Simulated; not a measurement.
# K2Se4Nb2, r2SCAN with spin-orbit coupling: a self-consistent calculation at fixed positions

Program: an electronic-structure code (development build), plane waves with its own PAW datasets. The cell is strained, with displaced atoms. It was generated, and needn't be a real material.

## Input

Lengths are in Å, energies in eV and positions fractional. Keys for the starting density, mixing and convergence are left out.

```yaml
crystal:
  lattice:
    - [3.423023, -0.016648, -0.000858]
    - [-1.72593, 2.988357, -0.035408]
    - [-0.004199, -0.202625, 16.671812]
  atoms:
    - { symbol: K, position: [0.002717, 0.00421, 0.004977] }
    - { symbol: K, position: [0.999959, 0.005833, 0.494479] }
    - { symbol: Se, position: [0.33914, 0.693679, 0.15312] }
    - { symbol: Se, position: [0.623828, 0.322183, 0.65097] }
    - { symbol: Se, position: [0.351796, 0.692795, 0.348029] }
    - { symbol: Se, position: [0.659271, 0.292572, 0.849757] }
    - { symbol: Nb, position: [0.966284, 0.971236, 0.247742], spin: 1, spin_axis: [-0.00025, -0.01215, 0.99993] }
    - { symbol: Nb, position: [0.977384, 0.978505, 0.748254], spin: 1, spin_axis: [-0.00025, -0.01215, 0.99993] }
kpoints:
  mp_grid: { grid: [6, 6, 1], shift: [0.0, 0.5, 0.5] }
magnetization:
  noncollinear: true
  spin_orbit: true
scf:
  occupations: { method: cold, width: 0.0461 }
hamiltonian:
  pseudopotentials: { kind: paw_fr }
  xc: r2scan
basis:
  ecutwfc: 500
```

## Result

- Free energy: -34108.2716 eV per cell, -4263.5339 eV per atom (its zero depends on the PAW datasets)
- Energy extrapolated to zero smearing: -34108.2716 eV per cell
- Valence electrons: 108
- k-points at the start of the run: 36
- Spin: spinor wavefunctions, with every site's spin moment under 0.01 μB

Electrons near each atom are the smooth valence density's integral over a sphere (radii in Å: K 1.40, Se 1.40, Nb 1.40). The spheres may overlap, only waves up to 11 Å⁻¹ are summed, and the values aren't ionic charges.

| Atom | Electrons |
|---|---|
| K 1 | 7.91 |
| K 2 | 7.91 |
| Se 3 | 15.41 |
| Se 4 | 15.33 |
| Se 5 | 15.31 |
| Se 6 | 15.27 |
| Nb 7 | 11.53 |
| Nb 8 | 11.47 |

Long-wave Fourier components of the smooth valence density, as its integral over the cell times exp(-iG·r), in electrons:

| h k l | d, Å | Re | Im |
|---|---|---|---|
| 0 0 1 | 16.668 | 0.01 | -0.78 |
| 0 0 2 | 8.334 | -27.4 | -0.41 |
| 0 0 3 | 5.556 | -0.12 | -0.41 |
| 0 0 4 | 4.167 | -10.4 | 1.47 |
| 0 0 5 | 3.334 | 0.29 | -1.84 |
| 1 -1 0 | 2.981 | 0.18 | -0.12 |
| 0 1 0 | 2.979 | 8.08 | 1.93 |
| 1 0 0 | 2.956 | -2.73 | 1.09 |
| 0 1 -1 | 2.945 | -32.0 | -0.14 |
| 1 -1 1 | 2.940 | 26.7 | 1.97 |
| 1 -1 -1 | 2.928 | -31.9 | -0.42 |
| 0 1 1 | 2.921 | 34.1 | -0.71 |
| 1 0 -1 | 2.917 | 29.0 | 1.83 |
| 1 0 1 | 2.904 | -25.8 | -0.63 |

This state isn't known to be the ground state.
